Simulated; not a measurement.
# LuH2, PBE: a self-consistent calculation at fixed positions

Program: an electronic-structure code (development build), plane waves with its own PAW datasets. The cell matches entry 9009021 of the Crystallography Open Database, at 1.046 times its volume per atom.

## Input

Lengths are in Å, energies in eV and positions fractional. Keys for the starting density, mixing and convergence are left out.

```yaml
crystal:
  lattice:
    - [0.0, 2.554608, 2.554608]
    - [2.554608, 0.0, 2.554608]
    - [2.554608, 2.554608, 0.0]
  atoms:
    - { symbol: Lu, position: [0.0, 0.0, 0.0] }
    - { symbol: H, position: [0.25, 0.25, 0.25] }
    - { symbol: H, position: [0.75, 0.75, 0.75] }
kpoints:
  mp_grid: { grid: [6, 6, 6], shift: [0.0, 0.0, 0.0] }
magnetization:
  spin_polarized: false
scf:
  occupations: { method: fermi_dirac }
  lower_state_search: "off"
hamiltonian:
  pseudopotentials: { kind: paw }
  xc: pbe
basis:
  ecutwfc: 420
```

## Result

- Free energy: -14766.1247 eV per cell, -4922.0416 eV per atom (its zero depends on the PAW datasets)
- Energy extrapolated to zero smearing: -14766.1161 eV per cell
- Valence electrons: 27
- k-points at the start of the run: 16
- Spin: not polarised

Electrons near each atom are the smooth valence density's integral over a sphere (radii in Å: Lu 1.40, H 0.66). The spheres may overlap, only waves up to 11 Å⁻¹ are summed, and the values aren't ionic charges.

| Atom | Electrons |
|---|---|
| Lu 1 | 22.90 |
| H 2 | 0.69 |
| H 3 | 0.69 |

Long-wave Fourier components of the smooth valence density, as its integral over the cell times exp(-iG·r), in electrons:

| h k l | d, Å | Re | Im |
|---|---|---|---|
| 0 0 1 | 2.950 | 17.0 | 0.00 |
| 0 1 0 | 2.950 | 17.0 | 0.00 |
| 1 0 0 | 2.950 | 17.0 | 0.00 |
| 1 1 1 | 2.950 | 17.0 | 0.00 |
| 0 1 1 | 2.555 | 14.2 | 0.00 |
| 1 0 1 | 2.555 | 14.2 | 0.00 |
| 1 1 0 | 2.555 | 14.2 | 0.00 |
| 1 2 1 | 1.806 | 12.0 | 0.00 |
| 2 1 1 | 1.806 | 12.0 | 0.00 |
| 0 1 -1 | 1.806 | 12.0 | 0.00 |
| 1 0 -1 | 1.806 | 12.0 | 0.00 |
| 1 1 2 | 1.806 | 12.0 | 0.00 |
| 1 -1 0 | 1.806 | 12.0 | 0.00 |
| 0 1 2 | 1.540 | 8.95 | 0.00 |

This state isn't known to be the ground state.
